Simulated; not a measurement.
# Ag2EuSi2, PBE: a self-consistent calculation at fixed positions

Program: an electronic-structure code (development build), plane waves with its own PAW datasets. The cell is disordered. It was generated, and needn't be a real material.

## Input

Lengths are in Å, energies in eV and positions fractional. Keys for the starting density, mixing and convergence are left out.

```yaml
crystal:
  lattice:
    - [4.498664, 1.52516, 1.332014]
    - [-0.229085, 4.873556, -0.030942]
    - [-0.353063, -0.559174, 4.79974]
  atoms:
    - { symbol: Ag, position: [0.944934, 0.575262, 0.587989] }
    - { symbol: Ag, position: [0.259397, 0.802843, 0.192284] }
    - { symbol: Eu, position: [0.583498, 0.188345, 0.438706] }
    - { symbol: Si, position: [0.235166, 0.305954, 0.00839] }
    - { symbol: Si, position: [0.935066, 0.046938, 0.867931] }
kpoints:
  mp_grid: { grid: [4, 4, 4], shift: [0.0, 0.5, 0.0] }
magnetization:
  spin_polarized: false
scf:
  occupations: { method: fermi_dirac }
  lower_state_search: "off"
hamiltonian:
  pseudopotentials: { kind: paw }
  xc: pbe
basis:
  ecutwfc: 420
```

## Result

- Free energy: -25211.9898 eV per cell, -5042.3980 eV per atom (its zero depends on the PAW datasets)
- Energy extrapolated to zero smearing: -25211.5720 eV per cell
- Valence electrons: 63
- k-points at the start of the run: 32
- Spin: not polarised

Electrons near each atom are the smooth valence density's integral over a sphere (radii in Å: Ag 1.40, Eu 1.40, Si 1.40). The spheres may overlap, only waves up to 11 Å⁻¹ are summed, and the values aren't ionic charges.

| Atom | Electrons |
|---|---|
| Ag 1 | 18.10 |
| Ag 2 | 18.14 |
| Eu 3 | 14.82 |
| Si 4 | 3.35 |
| Si 5 | 3.33 |

Long-wave Fourier components of the smooth valence density, as the integral over the cell of the density times exp(-iG·r), in electrons:

| h k l | d, Å | Re | Im |
|---|---|---|---|
| 0 0 1 | 4.709 | -15.9 | -9.74 |
| 1 0 0 | 4.657 | 5.16 | -5.35 |
| 0 1 0 | 4.637 | -2.58 | 7.25 |
| 1 1 0 | 3.899 | 0.66 | 8.54 |
| 1 0 1 | 3.714 | -16.0 | -3.00 |
| 0 1 -1 | 3.627 | 3.45 | 18.3 |
| 0 1 1 | 3.054 | 13.1 | -4.01 |
| 1 1 1 | 3.046 | 11.5 | -29.0 |
| 1 0 -1 | 3.016 | 10.6 | -24.1 |
| 1 1 -1 | 2.962 | 14.9 | 5.56 |
| 1 -1 0 | 2.893 | -26.0 | -17.0 |
| 1 -1 1 | 2.771 | 9.64 | 21.5 |
| 2 1 0 | 2.375 | -18.7 | -16.8 |
| 1 2 0 | 2.367 | 23.1 | 3.99 |

This state isn't known to be the ground state. Spin polarisation was switched off, and a magnetic state may lie much lower.
